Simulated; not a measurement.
# Si4Cu4Tb3, a composed functional: a self-consistent calculation at fixed positions

Program: an electronic-structure code (development build), plane waves with its own PAW datasets. The cell is a slab in vacuum. It was generated, and needn't be a real material.

## Input

Lengths are in Å, energies in eV and positions fractional. Keys for the starting density, mixing and convergence are left out.

```yaml
crystal:
  lattice:
    - [6.666083, 0.0, 0.0]
    - [-3.163658, 7.371028, 0.0]
    - [0.0, 0.0, 17.047191]
  atoms:
    - { symbol: Si, position: [0.64985, 0.32313, 0.150475] }
    - { symbol: Si, position: [0.275954, 0.536658, 0.040519] }
    - { symbol: Cu, position: [0.062119, 0.546016, 0.178818] }
    - { symbol: Cu, position: [0.854856, 0.321835, 0.020486] }
    - { symbol: Cu, position: [0.462386, 0.583978, 0.171845] }
    - { symbol: Cu, position: [0.502732, 0.313172, 0.023352] }
    - { symbol: Si, position: [0.770543, 0.834231, 0.215257] }
    - { symbol: Si, position: [0.051778, 0.846842, 0.217894] }
    - { symbol: Tb, position: [0.09036, 0.179358, 0.136052] }
    - { symbol: Tb, position: [0.865033, 0.714044, 0.077014] }
    - { symbol: Tb, position: [0.479859, 0.939382, 0.100519] }
kpoints:
  mp_grid: { grid: [3, 3, 1], shift: [0.0, 0.0, 0.0] }
magnetization:
  spin_polarized: false
scf:
  occupations: { method: fermi_dirac, width: 0.0148 }
  lower_state_search: "off"
hamiltonian:
  pseudopotentials: { kind: paw }
  xc: { exchange: slater, correlation: lyp }
basis:
  ecutwfc: 420
```

## Result

- Free energy: -57403.5531 eV per cell, -5218.5048 eV per atom (its zero depends on the PAW datasets)
- Energy extrapolated to zero smearing: -57403.4615 eV per cell
- Valence electrons: 149
- k-points at the start of the run: 5
- Spin: not polarised

Electrons near each atom are the smooth valence density's integral over a sphere (radii in Å: Si 1.40, Cu 1.40, Tb 1.40). The spheres may overlap, only waves up to 11 Å⁻¹ are summed, and the values aren't ionic charges.

| Atom | Electrons |
|---|---|
| Si 1 | 3.06 |
| Si 2 | 2.99 |
| Cu 3 | 18.40 |
| Cu 4 | 18.35 |
| Cu 5 | 18.50 |
| Cu 6 | 18.41 |
| Si 7 | 3.79 |
| Si 8 | 3.74 |
| Tb 9 | 16.83 |
| Tb 10 | 16.93 |
| Tb 11 | 16.81 |

Long-wave Fourier components of the smooth valence density, as its integral over the cell times exp(-iG·r), in electrons:

| h k l | d, Å | Re | Im |
|---|---|---|---|
| 0 0 1 | 17.047 | 105 | -84.1 |
| 0 0 2 | 8.524 | 22.0 | -95.8 |
| 0 1 0 | 7.371 | -29.5 | -7.78 |
| 0 1 1 | 6.766 | -7.32 | 0.55 |
| 0 1 -1 | 6.766 | -29.6 | -32.9 |
| 1 0 0 | 6.126 | 1.63 | 6.29 |
| 1 -1 0 | 6.021 | -6.04 | -0.58 |
| 1 0 1 | 5.765 | -9.86 | 5.88 |
| 1 0 -1 | 5.765 | 3.69 | 17.3 |
| 0 0 3 | 5.682 | -23.4 | -46.8 |
| 1 -1 1 | 5.677 | 2.38 | -9.54 |
| 1 -1 -1 | 5.677 | -17.8 | -5.81 |
| 0 1 2 | 5.575 | 8.36 | -16.4 |
| 0 1 -2 | 5.575 | -5.07 | -41.8 |

This state isn't known to be the ground state.
